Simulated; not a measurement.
# GaCo, r2SCAN with spin-orbit coupling: a self-consistent calculation at fixed positions

Program: an electronic-structure code (development build), plane waves with its own PAW datasets. The cell is a known structure type with other elements put in, then strained and with its atoms displaced. It was generated, and needn't be a real material.

## Input

Lengths are in Å, energies in eV and positions fractional. Keys for the starting density, mixing and convergence are left out.

```yaml
crystal:
  lattice:
    - [2.988412, -0.023475, 0.058499]
    - [-0.023475, 2.949957, -0.045502]
    - [0.058499, -0.045502, 2.918274]
  atoms:
    - { symbol: Ga, position: [0.016746, 0.998377, 0.926015] }
    - { symbol: Co, position: [0.541764, 0.506703, 0.433953] }
kpoints:
  mp_grid: { grid: [6, 6, 6], shift: [0.0, 0.0, 0.0] }
magnetization:
  noncollinear: true
  spin_orbit: true
scf:
  occupations: { method: fermi_dirac, width: 0.0114 }
hamiltonian:
  pseudopotentials: { kind: paw_fr }
  xc: r2scan
basis:
  ecutwfc: 500
```

## Result

- Free energy: -8918.1025 eV per cell, -4459.0513 eV per atom (its zero depends on the PAW datasets)
- Energy extrapolated to zero smearing: -8918.1022 eV per cell
- Valence electrons: 30
- k-points at the start of the run: 112
- Spin: spinor wavefunctions, with every site's spin moment under 0.01 μB

Electrons near each atom are the smooth valence density's integral over a sphere (radii in Å: Ga 1.40, Co 1.39). The spheres may overlap, only waves up to 11 Å⁻¹ are summed, and the values aren't ionic charges.

| Atom | Electrons |
|---|---|
| Ga 1 | 12.34 |
| Co 2 | 16.83 |

Long-wave Fourier components of the smooth valence density, as its integral over the cell times exp(-iG·r), in electrons:

| h k l | d, Å | Re | Im |
|---|---|---|---|
| 1 0 0 | 2.986 | -3.18 | 2.34 |
| 0 1 0 | 2.949 | -3.53 | 0.63 |
| 0 0 1 | 2.916 | -3.41 | -1.01 |
| 1 0 1 | 2.128 | 16.8 | 4.09 |
| 1 -1 0 | 2.114 | 17.0 | -3.02 |
| 0 1 -1 | 2.106 | 15.4 | -7.57 |
| 1 1 0 | 2.083 | 16.5 | -3.64 |
| 1 0 -1 | 2.046 | 13.5 | -9.91 |
| 0 1 1 | 2.042 | 15.3 | 6.76 |
| 1 -1 1 | 1.753 | -2.48 | 0.49 |
| 1 1 1 | 1.699 | -2.52 | 1.29 |
| 1 1 -1 | 1.690 | -1.03 | 2.18 |
| 1 -1 -1 | 1.672 | -1.51 | 1.52 |
| 2 0 0 | 1.493 | 11.4 | -4.66 |

A later search on this cell and these settings reached a state 21 meV per atom lower, so the state above isn't the ground state.
